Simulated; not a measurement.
# CoPt2Cr, a composed functional: a self-consistent calculation at fixed positions

Program: an electronic-structure code (development build), plane waves with its own PAW datasets. The cell is strained, with displaced atoms. It was generated, and needn't be a real material.

## Input

Lengths are in Å, energies in eV and positions fractional. Keys for the starting density, mixing and convergence are left out.

```yaml
crystal:
  lattice:
    - [3.843426, -0.043419, -0.003587]
    - [-0.043419, 3.84138, 0.010735]
    - [-0.003518, 0.01053, 3.631369]
  atoms:
    - { symbol: Co, position: [0.538327, 0.540286, 0.967878], spin: 3.0 }
    - { symbol: Pt, position: [0.991729, 0.474418, 0.468314] }
    - { symbol: Pt, position: [0.534825, 0.011697, 0.481674] }
    - { symbol: Cr, position: [0.974594, 0.026469, 0.002926], spin: -3.0 }
kpoints:
  mp_grid: { grid: [5, 5, 5], shift: [0, 0, 0] }
magnetization:
  spin_polarized: true
scf:
  occupations: { method: cold, width: 0.1991 }
hamiltonian:
  pseudopotentials: { kind: paw }
  xc:
    exchange: hjs_pbesol
    correlation: pbesol
    exx: { coeff: 0.28, omega: 0.233 }
basis:
  ecutwfc: 420
```

## Result

- Free energy: -33312.1461 eV per cell, -8328.0365 eV per atom (its zero depends on the PAW datasets)
- Energy extrapolated to zero smearing: -33312.1468 eV per cell
- Valence electrons: 67
- k-points at the start of the run: 63
- Spin: collinear
- Total spin moment of the cell: about -1.4 μB

Electrons near each atom are the smooth valence density's integral over a sphere (radii in Å: Co 1.39, Pt 1.40, Cr 1.40). The spheres may overlap, only waves up to 11 Å⁻¹ are summed, and the values aren't ionic charges. The spin moments are the program's own, from other spheres that don't overlap.

| Atom | Electrons | Spin moment, μB |
|---|---|---|
| Co 1 | 16.77 | 2.27 |
| Pt 2 | 17.41 | 0.07 |
| Pt 3 | 17.43 | 0.06 |
| Cr 4 | 13.75 | -3.23 |

Long-wave Fourier components of the smooth valence density, as its integral over the cell times exp(-iG·r), in electrons:

| h k l | d, Å | Re | Im |
|---|---|---|---|
| 1 0 0 | 3.843 | -2.59 | 8.60 |
| 0 1 0 | 3.841 | -2.72 | -1.36 |
| 0 0 1 | 3.631 | -1.14 | -1.43 |
| 1 -1 0 | 2.748 | 0.57 | 5.54 |
| 1 1 0 | 2.686 | 0.30 | -4.93 |
| 0 1 1 | 2.646 | -3.82 | 1.99 |
| 1 0 -1 | 2.642 | -2.51 | 4.82 |
| 1 0 1 | 2.637 | -2.91 | -1.69 |
| 0 1 -1 | 2.631 | -1.82 | 5.28 |
| 1 -1 -1 | 2.197 | 31.1 | -3.63 |
| 1 -1 1 | 2.186 | 31.6 | 4.81 |
| 1 1 1 | 2.162 | 30.6 | -1.49 |
| 1 1 -1 | 2.157 | 28.7 | -9.17 |
| 2 0 0 | 1.921 | 25.4 | -4.21 |

This state isn't known to be the ground state.
